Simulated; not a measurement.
# Cd2Ge2Li4S8, PBE: a self-consistent calculation at fixed positions

Program: an electronic-structure code (development build), plane waves with its own PAW datasets. The cell is strained, with displaced atoms. It was generated, and needn't be a real material.

## Input

Lengths are in Å, energies in eV and positions fractional. Keys for the starting density, mixing and convergence are left out.

```yaml
crystal:
  lattice:
    - [7.682395, -0.037358, -0.009753]
    - [-0.033072, 6.887357, 0.124588]
    - [-0.008028, 0.115839, 6.311668]
  atoms:
    - { symbol: Cd, position: [0.025566, 0.86689, 0.354421] }
    - { symbol: Cd, position: [0.513677, 0.155684, 0.883525] }
    - { symbol: Ge, position: [0.514583, 0.848394, 0.365364] }
    - { symbol: Ge, position: [0.001413, 0.181669, 0.868837] }
    - { symbol: Li, position: [0.757525, 0.671276, 0.885979] }
    - { symbol: Li, position: [0.747477, 0.348279, 0.34672] }
    - { symbol: Li, position: [0.255983, 0.670839, 0.872229] }
    - { symbol: Li, position: [0.264173, 0.329567, 0.373974] }
    - { symbol: S, position: [0.022099, 0.860287, 0.760477] }
    - { symbol: S, position: [0.487994, 0.133292, 0.291689] }
    - { symbol: S, position: [0.735775, 0.694865, 0.247776] }
    - { symbol: S, position: [0.78168, 0.314943, 0.756962] }
    - { symbol: S, position: [0.261396, 0.669626, 0.26874] }
    - { symbol: S, position: [0.22909, 0.306501, 0.736666] }
    - { symbol: S, position: [0.49971, 0.803104, 0.728842] }
    - { symbol: S, position: [0.985531, 0.20487, 0.204225] }
kpoints:
  mp_grid: { grid: [3, 3, 3], shift: [0.0, 0.5, 0.0] }
magnetization:
  spin_polarized: false
scf:
  occupations: { method: fermi_dirac }
  lower_state_search: "off"
hamiltonian:
  pseudopotentials: { kind: paw }
  xc: pbe
basis:
  ecutwfc: 420
```

## Result

- Free energy: -33146.1982 eV per cell, -2071.6374 eV per atom (its zero depends on the PAW datasets)
- Energy extrapolated to zero smearing: -33146.1982 eV per cell
- Valence electrons: 128
- k-points at the start of the run: 14
- Spin: not polarised

Electrons near each atom are the smooth valence density's integral over a sphere (radii in Å: Cd 1.40, Ge 1.40, Li 1.40, S 1.32). The spheres may overlap, only waves up to 11 Å⁻¹ are summed, and the values aren't ionic charges.

| Atom | Electrons |
|---|---|
| Cd 1 | 18.83 |
| Cd 2 | 18.72 |
| Ge 3 | 13.50 |
| Ge 4 | 13.73 |
| Li 5 | 2.87 |
| Li 6 | 2.83 |
| Li 7 | 2.94 |
| Li 8 | 3.01 |
| S 9 | 5.36 |
| S 10 | 5.62 |
| S 11 | 5.46 |
| S 12 | 5.59 |
| S 13 | 5.41 |
| S 14 | 5.50 |
| S 15 | 5.37 |
| S 16 | 5.51 |

Long-wave Fourier components of the smooth valence density, as the integral over the cell of the density times exp(-iG·r), in electrons:

| h k l | d, Å | Re | Im |
|---|---|---|---|
| 1 0 0 | 7.682 | 0.55 | -1.09 |
| 0 1 0 | 6.884 | 31.7 | -2.62 |
| 0 0 1 | 6.309 | 2.11 | -2.33 |
| 1 -1 0 | 5.151 | -2.97 | -3.14 |
| 1 1 0 | 5.102 | 1.69 | 1.75 |
| 1 0 -1 | 4.881 | -2.35 | 8.37 |
| 1 0 1 | 4.870 | -4.46 | -0.96 |
| 0 1 1 | 4.738 | 28.1 | -29.9 |
| 0 1 -1 | 4.569 | -30.3 | -23.3 |
| 1 -1 -1 | 4.048 | -2.42 | 4.65 |
| 1 1 1 | 4.018 | -2.74 | -2.58 |
| 1 -1 1 | 3.935 | -7.31 | -4.23 |
| 1 1 -1 | 3.919 | -4.64 | 5.20 |
| 2 0 0 | 3.841 | 42.6 | -8.42 |

This state isn't known to be the ground state.
